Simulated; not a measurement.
# C3Se2Pb2, PBEsol: a self-consistent calculation at fixed positions

Program: an electronic-structure code (development build), plane waves with its own PAW datasets. The cell is a known structure type with other elements put in, at an estimated volume. It was generated, and needn't be a real material.

## Input

Lengths are in Å, energies in eV and positions fractional. Keys for the starting density, mixing and convergence are left out.

```yaml
crystal:
  lattice:
    - [2.747563, 4.758914, 0.0]
    - [-2.747563, 4.758914, 0.0]
    - [0.0, -3.172609, 4.658926]
  atoms:
    - { symbol: C, position: [0.0, 0.0, 0.5] }
    - { symbol: C, position: [0.5, 0.0, 0.5] }
    - { symbol: C, position: [0.0, 0.5, 0.5] }
    - { symbol: Se, position: [0.2809, 0.2809, 0.8427] }
    - { symbol: Se, position: [0.7191, 0.7191, 0.1573] }
    - { symbol: Pb, position: [0.5, 0.5, 0.5] }
    - { symbol: Pb, position: [0.0, 0.0, 0.0] }
kpoints:
  mp_grid: { grid: [4, 4, 4], shift: [0.0, 0.0, 0.0] }
magnetization:
  spin_polarized: false
scf:
  occupations: { method: methfessel_paxton, width: 0.0127 }
  lower_state_search: "off"
hamiltonian:
  pseudopotentials: { kind: paw }
  xc: pbesol
basis:
  ecutwfc: 420
```

## Result

- Free energy: -35085.5108 eV per cell, -5012.2158 eV per atom (its zero depends on the PAW datasets)
- Energy extrapolated to zero smearing: -35085.5108 eV per cell
- Valence electrons: 72
- k-points at the start of the run: 13
- Spin: not polarised

Electrons near each atom are the smooth valence density's integral over a sphere (radii in Å: C 1.06, Se 1.40, Pb 1.40). The spheres may overlap, only waves up to 11 Å⁻¹ are summed, and the values aren't ionic charges.

| Atom | Electrons |
|---|---|
| C 1 | 3.28 |
| C 2 | 3.28 |
| C 3 | 3.28 |
| Se 4 | 15.00 |
| Se 5 | 15.00 |
| Pb 6 | 11.91 |
| Pb 7 | 11.90 |

Long-wave Fourier components of the smooth valence density, as its integral over the cell times exp(-iG·r), in electrons:

| h k l | d, Å | Re | Im |
|---|---|---|---|
| 0 0 1 | 4.659 | 5.27 | 0.00 |
| 0 1 0 | 4.505 | -1.99 | 0.00 |
| 1 1 -1 | 4.505 | -1.99 | 0.00 |
| 1 0 0 | 4.505 | -1.99 | 0.00 |
| 1 1 0 | 3.933 | -7.21 | 0.00 |
| 0 1 -1 | 3.933 | -7.21 | 0.00 |
| 1 0 -1 | 3.933 | -7.21 | 0.00 |
| 0 1 1 | 2.817 | 26.6 | 0.00 |
| 1 0 1 | 2.817 | 26.6 | 0.00 |
| 1 1 -2 | 2.817 | 26.6 | 0.00 |
| 1 2 -1 | 2.748 | 31.8 | 0.00 |
| 1 -1 0 | 2.748 | 31.8 | 0.00 |
| 2 1 -1 | 2.748 | 31.8 | 0.00 |
| 0 1 -2 | 2.410 | -13.8 | 0.00 |

This state isn't known to be the ground state.
